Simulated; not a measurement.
# RhLi, r2SCAN: a self-consistent calculation at fixed positions

Program: an electronic-structure code (development build), plane waves with its own PAW datasets. The cell is a known structure type with other elements put in, then strained and with its atoms displaced. It was generated, and needn't be a real material.

## Input

Lengths are in Å, energies in eV and positions fractional. Keys for the starting density, mixing and convergence are left out.

```yaml
crystal:
  lattice:
    - [1.340651, 2.291748, -0.075782]
    - [-1.288394, 2.261577, -0.000556]
    - [-0.12486, -0.073153, 4.414876]
  atoms:
    - { symbol: Rh, position: [0.988444, 0.985166, 0.022045] }
    - { symbol: Li, position: [0.32032, 0.322058, 0.512816] }
kpoints:
  mp_grid: { grid: [8, 8, 4], shift: [0.5, 0.5, 0.5] }
magnetization:
  spin_polarized: false
scf:
  occupations: { method: gaussian, width: 0.0313 }
  lower_state_search: "off"
hamiltonian:
  pseudopotentials: { kind: paw }
  xc: r2scan
basis:
  ecutwfc: 500
```

## Result

- Free energy: -6620.7142 eV per cell, -3310.3571 eV per atom (its zero depends on the PAW datasets)
- Energy extrapolated to zero smearing: -6620.7134 eV per cell
- Valence electrons: 20
- k-points at the start of the run: 128
- Spin: not polarised

Electrons near each atom are the smooth valence density's integral over a sphere (radii in Å: Rh 1.40, Li 1.40). The spheres may overlap, only waves up to 11 Å⁻¹ are summed, and the values aren't ionic charges.

| Atom | Electrons |
|---|---|
| Rh 1 | 16.39 |
| Li 2 | 3.00 |

Long-wave Fourier components of the smooth valence density, as its integral over the cell times exp(-iG·r), in electrons:

| h k l | d, Å | Re | Im |
|---|---|---|---|
| 0 0 1 | 4.408 | 11.2 | -1.70 |
| 1 0 0 | 2.296 | 7.40 | -0.88 |
| 1 1 0 | 2.275 | 6.90 | 2.58 |
| 0 1 0 | 2.253 | 7.19 | -0.71 |
| 0 0 2 | 2.204 | 8.68 | -2.28 |
| 1 0 -1 | 2.093 | 7.52 | 2.94 |
| 1 1 -1 | 2.049 | 7.64 | 0.97 |
| 0 1 1 | 2.033 | 7.60 | 0.99 |
| 1 1 1 | 1.996 | 7.47 | -1.06 |
| 1 0 1 | 1.983 | 7.30 | 0.85 |
| 0 1 -1 | 1.980 | 6.92 | 2.89 |
| 1 0 -2 | 1.645 | 4.00 | 0.31 |
| 1 1 -2 | 1.609 | 3.02 | 2.77 |
| 0 1 2 | 1.602 | 3.54 | -1.87 |

This state isn't known to be the ground state.
